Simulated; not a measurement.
# AgO2Cu, HSE06: a self-consistent calculation at fixed positions

Program: an electronic-structure code (development build), plane waves with its own PAW datasets. The cell is strained, with displaced atoms. It was generated, and needn't be a real material.

## Input

Lengths are in Å, energies in eV and positions fractional. Keys for the starting density, mixing and convergence are left out.

```yaml
crystal:
  lattice:
    - [3.040269, -0.022251, -0.012832]
    - [-1.539405, 2.642146, 0.032728]
    - [-1.552721, 0.950078, 6.200492]
  atoms:
    - { symbol: Ag, position: [0.044166, 0.076811, 0.000799] }
    - { symbol: O, position: [0.071407, 0.8431, 0.327987] }
    - { symbol: O, position: [0.807374, 0.00392, 0.686855] }
    - { symbol: Cu, position: [0.513546, 0.501714, 0.527995], spin: 1.0 }
kpoints:
  mp_grid: { grid: [7, 7, 3], shift: [0, 0, 0] }
magnetization:
  spin_polarized: true
scf:
  occupations: { method: fermi_dirac }
hamiltonian:
  pseudopotentials: { kind: paw }
  xc: hse06
basis:
  ecutwfc: 420
```

## Result

- Free energy: -15347.5217 eV per cell, -3836.8804 eV per atom (its zero depends on the PAW datasets)
- Energy extrapolated to zero smearing: -15347.5193 eV per cell
- Valence electrons: 50
- k-points at the start of the run: 74
- Spin: collinear
- Total spin moment of the cell: about 2.0 μB

Electrons near each atom are the smooth valence density's integral over a sphere (radii in Å: Ag 1.40, O 0.95, Cu 1.40). The spheres may overlap, only waves up to 11 Å⁻¹ are summed, and the values aren't ionic charges. The spin moments are the program's own, from other spheres that don't overlap.

| Atom | Electrons | Spin moment, μB |
|---|---|---|
| Ag 1 | 18.23 | 0.07 |
| O 2 | 5.57 | 0.55 |
| O 3 | 5.73 | 0.36 |
| Cu 4 | 18.95 | 0.96 |

Long-wave Fourier components of the smooth valence density, as the integral over the cell of the density times exp(-iG·r), in electrons:

| h k l | d, Å | Re | Im |
|---|---|---|---|
| 0 0 1 | 6.184 | -5.07 | 3.19 |
| 0 0 2 | 3.092 | 20.8 | -4.60 |
| 1 -1 -1 | 2.629 | 3.98 | 0.63 |
| 0 1 0 | 2.597 | 2.77 | -1.84 |
| 1 0 0 | 2.591 | 2.46 | 0.10 |
| 0 1 1 | 2.544 | 23.1 | -7.34 |
| 1 -1 0 | 2.535 | 25.8 | 1.10 |
| 1 0 -1 | 2.516 | 26.3 | -0.54 |
| 1 -1 -2 | 2.317 | 15.5 | 5.62 |
| 1 0 1 | 2.281 | 15.1 | -8.18 |
| 0 1 -1 | 2.269 | 16.1 | -5.39 |
| 0 1 2 | 2.166 | -8.66 | -2.48 |
| 1 -1 1 | 2.139 | -8.82 | 5.70 |
| 1 0 -2 | 2.135 | -8.39 | -8.51 |

This state isn't known to be the ground state.
